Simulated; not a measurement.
# Bi2Fe2O6, r2SCAN: a self-consistent calculation at fixed positions

Program: an electronic-structure code (development build), plane waves with its own PAW datasets. The cell matches entry 2102911 of the Crystallography Open Database, at 1.040 times its volume per atom.

## Input

Lengths are in Å, energies in eV and positions fractional. Keys for the starting density, mixing and convergence are left out.

```yaml
crystal:
  lattice:
    - [2.83139116, 1.63470082, 4.69696504]
    - [-2.83139116, 1.63470082, 4.69696504]
    - [0.0, -3.26941176, 4.69696504]
  atoms:
    - { symbol: Bi, position: [0.0, 0.0, 0.0] }
    - { symbol: Bi, position: [0.5, 0.5, 0.5] }
    - { symbol: Fe, position: [0.22084, 0.22084, 0.22084] }
    - { symbol: Fe, position: [0.72084, 0.72084, 0.72084] }
    - { symbol: O, position: [0.40019, 0.52289, 0.93529] }
    - { symbol: O, position: [0.93529, 0.40019, 0.52289] }
    - { symbol: O, position: [0.52289, 0.93529, 0.40019] }
    - { symbol: O, position: [0.43529, 0.02289, 0.90019] }
    - { symbol: O, position: [0.02289, 0.90019, 0.43529] }
    - { symbol: O, position: [0.90019, 0.43529, 0.02289] }
kpoints:
  mp_grid: { grid: [4, 4, 4], shift: [0.5, 0.5, 0.5] }
magnetization:
  spin_polarized: false
scf:
  occupations: { method: cold, width: 0.044 }
  lower_state_search: "off"
hamiltonian:
  pseudopotentials: { kind: paw }
  xc: r2scan
basis:
  ecutwfc: 500
```

## Result

- Free energy: -37200.2020 eV per cell, -3720.0202 eV per atom (its zero depends on the PAW datasets)
- Energy extrapolated to zero smearing: -37200.2008 eV per cell
- Valence electrons: 98
- k-points at the start of the run: 10
- Spin: not polarised

Electrons near each atom are the smooth valence density's integral over a sphere (radii in Å: Bi 1.40, Fe 1.40, O 0.95). The spheres may overlap, only waves up to 11 Å⁻¹ are summed, and the values aren't ionic charges.

| Atom | Electrons |
|---|---|
| Bi 1 | 12.54 |
| Bi 2 | 12.54 |
| Fe 3 | 15.86 |
| Fe 4 | 15.86 |
| O 5 | 5.63 |
| O 6 | 5.63 |
| O 7 | 5.63 |
| O 8 | 5.63 |
| O 9 | 5.63 |
| O 10 | 5.63 |

Long-wave Fourier components of the smooth valence density, as its integral over the cell times exp(-iG·r), in electrons:

| h k l | d, Å | Re | Im |
|---|---|---|---|
| 1 0 1 | 4.025 | -10.2 | -15.9 |
| 1 1 0 | 4.025 | -10.2 | -15.9 |
| 0 1 1 | 4.025 | -10.2 | -15.9 |
| 1 1 2 | 2.861 | 26.7 | 8.58 |
| 2 1 1 | 2.861 | 26.7 | 8.58 |
| 1 2 1 | 2.861 | 26.7 | 8.58 |
| 0 1 -1 | 2.831 | 27.0 | 0.00 |
| 1 0 -1 | 2.831 | 27.0 | 0.00 |
| 1 -1 0 | 2.831 | 27.0 | 0.00 |
| 1 0 2 | 2.425 | 8.52 | -6.82 |
| 1 2 0 | 2.425 | -8.52 | 6.82 |
| 2 1 0 | 2.425 | 8.52 | -6.82 |
| 0 1 2 | 2.425 | -8.52 | 6.82 |
| 0 2 1 | 2.425 | 8.52 | -6.82 |

This state isn't known to be the ground state.
